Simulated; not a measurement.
# Ir2, a composed functional: a self-consistent calculation at fixed positions

Program: an electronic-structure code (development build), plane waves with its own PAW datasets. The cell is a known structure type with other elements put in, at an estimated volume. It was generated, and needn't be a real material.

## Input

Lengths are in Å, energies in eV and positions fractional. Keys for the starting density, mixing and convergence are left out.

```yaml
crystal:
  lattice:
    - [2.76886561, 0.0, 0.0]
    - [-1.38443281, 2.3979114, 0.0]
    - [0.0, 0.0, 4.5132394]
  atoms:
    - { symbol: Ir, position: [0.33333, 0.66667, 0.25], spin: 1.0 }
    - { symbol: Ir, position: [0.66666, 0.33333, 0.75], spin: 1.0 }
kpoints:
  mp_grid: { grid: [7, 7, 4], shift: [0, 0, 0] }
magnetization:
  spin_polarized: true
scf:
  occupations: { method: fermi_dirac }
hamiltonian:
  pseudopotentials: { kind: paw }
  xc:
    exchange: pbe
    correlation: pbe
    exx: { coeff: 0.175, omega: 0.153 }
basis:
  ecutwfc: 420
```

## Result

- Free energy: -23872.6728 eV per cell, -11936.3364 eV per atom (its zero depends on the PAW datasets)
- Energy extrapolated to zero smearing: -23872.6569 eV per cell
- Valence electrons: 34
- k-points at the start of the run: 24
- Spin: collinear, with every site's spin moment under 0.01 μB

Electrons near each atom are the smooth valence density's integral over a sphere (radii in Å: Ir 1.40). The spheres may overlap, only waves up to 11 Å⁻¹ are summed, and the values aren't ionic charges.

| Atom | Electrons |
|---|---|
| Ir 1 | 16.03 |
| Ir 2 | 16.03 |

Long-wave Fourier components of the smooth valence density, as its integral over the cell times exp(-iG·r), in electrons:

| h k l | d, Å | Re | Im |
|---|---|---|---|
| 1 0 0 | 2.398 | -7.56 | 0.00 |
| 1 -1 0 | 2.398 | -7.56 | 0.00 |
| 0 1 0 | 2.398 | -7.56 | 0.00 |
| 0 0 2 | 2.257 | -13.8 | 0.00 |
| 1 0 1 | 2.118 | -10.8 | 0.00 |
| 1 0 -1 | 2.118 | 10.8 | 0.00 |
| 1 -1 1 | 2.118 | 10.8 | 0.00 |
| 1 -1 -1 | 2.118 | -10.8 | 0.00 |
| 0 1 1 | 2.118 | 10.8 | 0.00 |
| 0 1 -1 | 2.118 | -10.8 | 0.00 |
| 1 0 2 | 1.643 | 3.71 | 0.00 |
| 1 0 -2 | 1.643 | 3.71 | 0.00 |
| 1 -1 2 | 1.643 | 3.71 | 0.00 |
| 1 -1 -2 | 1.643 | 3.71 | 0.00 |

This state isn't known to be the ground state.
